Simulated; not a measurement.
# P2Na2Ag2, PBE: a self-consistent calculation at fixed positions

Program: an electronic-structure code (development build), plane waves with its own PAW datasets. The cell is a known structure type with other elements put in, then strained and with its atoms displaced. It was generated, and needn't be a real material.

## Input

Lengths are in Å, energies in eV and positions fractional. Keys for the starting density, mixing and convergence are left out.

```yaml
crystal:
  lattice:
    - [4.350501, 0.109016, 0.001634]
    - [-2.08084, 3.50401, -0.084561]
    - [0.00305, -0.180503, 7.838351]
  atoms:
    - { symbol: P, position: [0.32996, 0.673499, 0.277245] }
    - { symbol: P, position: [0.643466, 0.304903, 0.757451] }
    - { symbol: Na, position: [0.965632, 0.948902, 0.994922] }
    - { symbol: Na, position: [0.020037, 0.036441, 0.499543] }
    - { symbol: Ag, position: [0.341161, 0.668416, 0.737323] }
    - { symbol: Ag, position: [0.633277, 0.294537, 0.266773] }
kpoints:
  mp_grid: { grid: [5, 5, 3], shift: [0.0, 0.0, 0.0] }
magnetization:
  spin_polarized: false
scf:
  occupations: { method: cold, width: 0.0161 }
  lower_state_search: "off"
hamiltonian:
  pseudopotentials: { kind: paw }
  xc: pbe
basis:
  ecutwfc: 420
```

## Result

- Free energy: -19665.3967 eV per cell, -3277.5661 eV per atom (its zero depends on the PAW datasets)
- Energy extrapolated to zero smearing: -19665.3966 eV per cell
- Valence electrons: 66
- k-points at the start of the run: 38
- Spin: not polarised

Electrons near each atom are the smooth valence density's integral over a sphere (radii in Å: P 1.39, Na 1.40, Ag 1.40). The spheres may overlap, only waves up to 11 Å⁻¹ are summed, and the values aren't ionic charges.

| Atom | Electrons |
|---|---|
| P 1 | 4.60 |
| P 2 | 4.57 |
| Na 3 | 8.27 |
| Na 4 | 8.36 |
| Ag 5 | 18.27 |
| Ag 6 | 18.28 |

Long-wave Fourier components of the smooth valence density, as its integral over the cell times exp(-iG·r), in electrons:

| h k l | d, Å | Re | Im |
|---|---|---|---|
| 0 0 1 | 7.832 | -3.83 | 0.35 |
| 0 0 2 | 3.916 | -19.7 | 2.46 |
| 1 0 0 | 3.796 | -6.33 | -1.03 |
| 1 -1 0 | 3.625 | -2.67 | 0.45 |
| 0 1 0 | 3.552 | 0.94 | -0.77 |
| 1 0 -1 | 3.446 | -16.2 | 1.08 |
| 1 0 1 | 3.386 | 19.3 | 4.22 |
| 1 -1 1 | 3.323 | -18.2 | -0.51 |
| 0 1 -1 | 3.293 | 21.5 | 6.21 |
| 1 -1 -1 | 3.258 | 20.8 | -2.61 |
| 0 1 1 | 3.180 | -19.6 | 1.33 |
| 1 0 -2 | 2.757 | 31.3 | 2.35 |
| 1 -1 2 | 2.695 | 28.7 | -0.74 |
| 1 0 2 | 2.695 | 24.5 | 1.34 |

This state isn't known to be the ground state.
